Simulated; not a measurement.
# TbGe2Li2, r2SCAN: a self-consistent calculation at fixed positions

Program: an electronic-structure code (development build), plane waves with its own PAW datasets. The cell is a known structure type with other elements put in, at an estimated volume. It was generated, and needn't be a real material.

## Input

Lengths are in Å, energies in eV and positions fractional. Keys for the starting density, mixing and convergence are left out.

```yaml
crystal:
  lattice:
    - [0.0, 4.019889, 0.0]
    - [4.019889, 0.0, 0.0]
    - [2.009945, 2.009945, -5.103411]
  atoms:
    - { symbol: Tb, position: [0.0, 0.0, 0.0] }
    - { symbol: Ge, position: [0.3725, 0.3725, 0.255] }
    - { symbol: Ge, position: [0.6275, 0.6275, 0.745] }
    - { symbol: Li, position: [0.75, 0.25, 0.5] }
    - { symbol: Li, position: [0.25, 0.75, 0.5] }
kpoints:
  mp_grid: { grid: [5, 5, 4], shift: [0.5, 0.5, 0.0] }
magnetization:
  spin_polarized: false
scf:
  occupations: { method: fermi_dirac }
  lower_state_search: standard
hamiltonian:
  pseudopotentials: { kind: paw }
  xc: r2scan
basis:
  ecutwfc: 500
```

## Result

- Free energy: -18969.8100 eV per cell, -3793.9620 eV per atom (its zero depends on the PAW datasets)
- Energy extrapolated to zero smearing: -18969.7540 eV per cell
- Valence electrons: 53
- k-points at the start of the run: 33
- Spin: not polarised

Electrons near each atom are the smooth valence density's integral over a sphere (radii in Å: Tb 1.40, Ge 1.40, Li 1.40). The spheres may overlap, only waves up to 11 Å⁻¹ are summed, and the values aren't ionic charges.

| Atom | Electrons |
|---|---|
| Tb 1 | 16.76 |
| Ge 2 | 13.09 |
| Ge 3 | 13.09 |
| Li 4 | 3.39 |
| Li 5 | 3.39 |

Long-wave Fourier components of the smooth valence density, as its integral over the cell times exp(-iG·r), in electrons:

| h k l | d, Å | Re | Im |
|---|---|---|---|
| 0 0 1 | 5.103 | 9.81 | 0.00 |
| 0 1 0 | 3.740 | -1.78 | 0.00 |
| 0 1 1 | 3.740 | -1.78 | 0.00 |
| 1 0 0 | 3.740 | -1.78 | 0.00 |
| 1 0 1 | 3.740 | -1.78 | 0.00 |
| 1 1 1 | 2.842 | 26.0 | 0.00 |
| 1 -1 0 | 2.842 | 26.0 | 0.00 |
| 0 1 2 | 2.597 | 23.5 | 0.00 |
| 0 1 -1 | 2.597 | 23.5 | 0.00 |
| 1 0 2 | 2.597 | 23.5 | 0.00 |
| 1 0 -1 | 2.597 | 23.5 | 0.00 |
| 0 0 2 | 2.552 | -3.99 | 0.00 |
| 1 1 0 | 2.483 | 12.7 | 0.00 |
| 1 1 2 | 2.483 | 12.7 | 0.00 |

This state isn't known to be the ground state.
